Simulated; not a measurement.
# C6Ga, a composed functional: a self-consistent calculation at fixed positions

Program: an electronic-structure code (development build), plane waves with its own PAW datasets. The cell is a known structure type with other elements put in, then strained and with its atoms displaced. It was generated, and needn't be a real material.

## Input

Lengths are in Å, energies in eV and positions fractional. Keys for the starting density, mixing and convergence are left out.

```yaml
crystal:
  lattice:
    - [4.3748, 6.4e-05, -0.004122]
    - [6.4e-05, 4.280228, 0.005811]
    - [-0.004122, 0.005811, 4.316768]
  atoms:
    - { symbol: C, position: [0.196714, 0.541465, 0.523284] }
    - { symbol: C, position: [0.497406, 0.205395, 0.469251] }
    - { symbol: C, position: [0.777484, 0.488721, 0.486199] }
    - { symbol: C, position: [0.495805, 0.788318, 0.489883] }
    - { symbol: C, position: [0.519523, 0.513951, 0.175842] }
    - { symbol: C, position: [0.488731, 0.519956, 0.826257] }
    - { symbol: Ga, position: [0.983861, 0.010128, 0.974946] }
kpoints:
  mp_grid: { grid: [3, 3, 3], shift: [0, 0, 0] }
magnetization:
  spin_polarized: false
scf:
  occupations: { method: fermi_dirac }
hamiltonian:
  pseudopotentials: { kind: paw }
  xc: { exchange: pbe, correlation: pbe, exx: { coeff: 0.271 } }
basis:
  ecutwfc: 420
```

## Result

The hybrid ran on the mesh above. Its free energy and density were then corrected to a 4×4×4 mesh, by adding the change that a PBE run showed between the two meshes.

- Free energy: -5267.5143 eV per cell, -752.5020 eV per atom (its zero depends on the PAW datasets)
- Valence electrons: 37
- k-points at the start of the run: 14
- Spin: not polarised

Electrons near each atom are the smooth valence density's integral over a sphere (radii in Å: C 1.06, Ga 1.40). The spheres may overlap, only waves up to 11 Å⁻¹ are summed, and the values aren't ionic charges.

| Atom | Electrons |
|---|---|
| C 1 | 3.62 |
| C 2 | 3.60 |
| C 3 | 3.73 |
| C 4 | 3.79 |
| C 5 | 3.93 |
| C 6 | 3.82 |
| Ga 7 | 11.47 |

Long-wave Fourier components of the smooth valence density, as its integral over the cell times exp(-iG·r), in electrons:

| h k l | d, Å | Re | Im |
|---|---|---|---|
| 1 0 0 | 4.375 | 0.09 | 1.19 |
| 0 0 1 | 4.317 | 1.38 | 1.06 |
| 0 1 0 | 4.280 | 0.23 | 0.51 |
| 1 0 -1 | 3.076 | 9.40 | -1.09 |
| 1 0 1 | 3.070 | 10.8 | 3.02 |
| 1 1 0 | 3.059 | 11.9 | -0.27 |
| 1 -1 0 | 3.059 | 10.4 | 1.52 |
| 0 1 1 | 3.043 | 9.74 | 0.38 |
| 0 1 -1 | 3.035 | 10.4 | -1.96 |
| 1 -1 -1 | 2.500 | 12.8 | 0.43 |
| 1 1 1 | 2.497 | 10.3 | 1.58 |
| 1 1 -1 | 2.495 | 11.3 | -1.26 |
| 1 -1 1 | 2.492 | 10.7 | 2.91 |
| 2 0 0 | 2.187 | 10.3 | 1.13 |

This state isn't known to be the ground state.
